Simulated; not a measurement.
# Na2Ge2Br2, Hartree-Fock: a self-consistent calculation at fixed positions

Program: an electronic-structure code (development build), plane waves with its own PAW datasets. The cell is a known structure type with other elements put in, at an estimated volume. It was generated, and needn't be a real material.

## Input

Lengths are in Å, energies in eV and positions fractional. Keys for the starting density, mixing and convergence are left out.

```yaml
crystal:
  lattice:
    - [-2.36308, 3.867927, 4.024504]
    - [4.72616, 0.0, 0.0]
    - [2.36308, 3.867927, -4.024504]
  atoms:
    - { symbol: Na, position: [0.5913, 0.5913, 0.4087] }
    - { symbol: Na, position: [0.2201, 0.7201, 0.7799] }
    - { symbol: Ge, position: [0.64643, 0.32323, 0.99997] }
    - { symbol: Ge, position: [3.0e-05, 0.32323, 0.35357] }
    - { symbol: Br, position: [0.2028, 0.0, 0.2028] }
    - { symbol: Br, position: [0.7972, 0.0, 0.7972] }
kpoints:
  mp_grid: { grid: [2, 3, 2], shift: [0, 0, 0] }
magnetization:
  spin_polarized: false
scf:
  occupations: { method: cold, width: 0.0141 }
hamiltonian:
  pseudopotentials: { kind: paw }
  xc: hf
basis:
  ecutwfc: 420
```

## Result

The hybrid ran on the mesh above. Its free energy and density were then corrected to a 3×5×3 mesh, by adding the change that a PBE run showed between the two meshes.

- Free energy: -16952.5328 eV per cell, -2825.4221 eV per atom (its zero depends on the PAW datasets)
- Valence electrons: 60
- k-points at the start of the run: 6
- Spin: not polarised

Electrons near each atom are the smooth valence density's integral over a sphere (radii in Å: Na 1.40, Ge 1.40, Br 1.40). The spheres may overlap, only waves up to 11 Å⁻¹ are summed, and the values aren't ionic charges.

| Atom | Electrons |
|---|---|
| Na 1 | 8.17 |
| Na 2 | 8.12 |
| Ge 3 | 12.62 |
| Ge 4 | 12.62 |
| Br 5 | 6.22 |
| Br 6 | 6.22 |

Long-wave Fourier components of the smooth valence density, as its integral over the cell times exp(-iG·r), in electrons:

| h k l | d, Å | Re | Im |
|---|---|---|---|
| 0 0 1 | 5.577 | 2.83 | -6.36 |
| 1 0 0 | 5.577 | 2.83 | 6.36 |
| 1 -1 -1 | 4.075 | -8.47 | -8.77 |
| 0 1 0 | 4.075 | -8.79 | -8.93 |
| 0 1 1 | 4.033 | -7.21 | 0.10 |
| 1 -1 0 | 4.033 | -7.21 | -0.10 |
| 1 0 -1 | 4.024 | -8.62 | 8.32 |
| 1 0 1 | 3.868 | -5.51 | 0.00 |
| 0 1 -1 | 2.849 | 15.4 | -10.3 |
| 1 1 0 | 2.849 | 15.4 | -10.3 |
| 1 -1 -2 | 2.849 | 15.1 | -9.98 |
| 2 -1 -1 | 2.849 | 15.1 | -9.98 |
| 0 1 2 | 2.806 | -5.83 | -19.9 |
| 1 1 1 | 2.806 | -5.83 | 19.8 |

This state isn't known to be the ground state.
